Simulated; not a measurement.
# Br2Zr2, a composed functional: a self-consistent calculation at fixed positions

Program: an electronic-structure code (development build), plane waves with its own PAW datasets. The cell is a known structure type with other elements put in, at an estimated volume. It was generated, and needn't be a real material.

## Input

Lengths are in Å, energies in eV and positions fractional. Keys for the starting density, mixing and convergence are left out.

```yaml
crystal:
  lattice:
    - [1.956247, 3.388319, 0.0]
    - [-1.956247, 3.388319, 0.0]
    - [0.0, 0.0, 6.576953]
  atoms:
    - { symbol: Br, position: [0.0, 0.0, 0.0] }
    - { symbol: Br, position: [0.0, 0.0, 0.5] }
    - { symbol: Zr, position: [0.3333, 0.3334, 0.25] }
    - { symbol: Zr, position: [0.6666, 0.6667, 0.75] }
kpoints:
  mp_grid: { grid: [5, 5, 3], shift: [0.0, 0.0, 0.0] }
magnetization:
  spin_polarized: false
scf:
  occupations: { method: fermi_dirac }
  lower_state_search: "off"
hamiltonian:
  pseudopotentials: { kind: paw }
  xc: { exchange: rpbe, correlation: vwn5 }
basis:
  ecutwfc: 420
```

## Result

- Free energy: -14129.0743 eV per cell, -3532.2686 eV per atom (its zero depends on the PAW datasets)
- Energy extrapolated to zero smearing: -14128.9913 eV per cell
- Valence electrons: 38
- k-points at the start of the run: 18
- Spin: not polarised

Electrons near each atom are the smooth valence density's integral over a sphere (radii in Å: Br 1.40, Zr 1.40). The spheres may overlap, only waves up to 11 Å⁻¹ are summed, and the values aren't ionic charges.

| Atom | Electrons |
|---|---|
| Br 1 | 6.40 |
| Br 2 | 6.40 |
| Zr 3 | 10.12 |
| Zr 4 | 10.12 |

Long-wave Fourier components of the smooth valence density, as its integral over the cell times exp(-iG·r), in electrons:

| h k l | d, Å | Re | Im |
|---|---|---|---|
| 0 1 0 | 3.388 | 0.06 | 0.00 |
| 1 0 0 | 3.388 | 0.06 | 0.00 |
| 1 1 0 | 3.388 | 0.06 | 0.00 |
| 0 0 2 | 3.288 | -6.71 | 0.00 |
| 0 1 1 | 3.012 | -10.3 | 0.00 |
| 0 1 -1 | 3.012 | 10.3 | 0.00 |
| 1 0 1 | 3.012 | -10.3 | 0.00 |
| 1 0 -1 | 3.012 | 10.3 | 0.00 |
| 1 1 1 | 3.012 | 10.3 | 0.00 |
| 1 1 -1 | 3.012 | -10.3 | 0.00 |
| 0 1 2 | 2.360 | 7.54 | 0.00 |
| 0 1 -2 | 2.360 | 7.54 | 0.00 |
| 1 0 2 | 2.360 | 7.54 | 0.00 |
| 1 0 -2 | 2.360 | 7.54 | 0.00 |

This state isn't known to be the ground state.
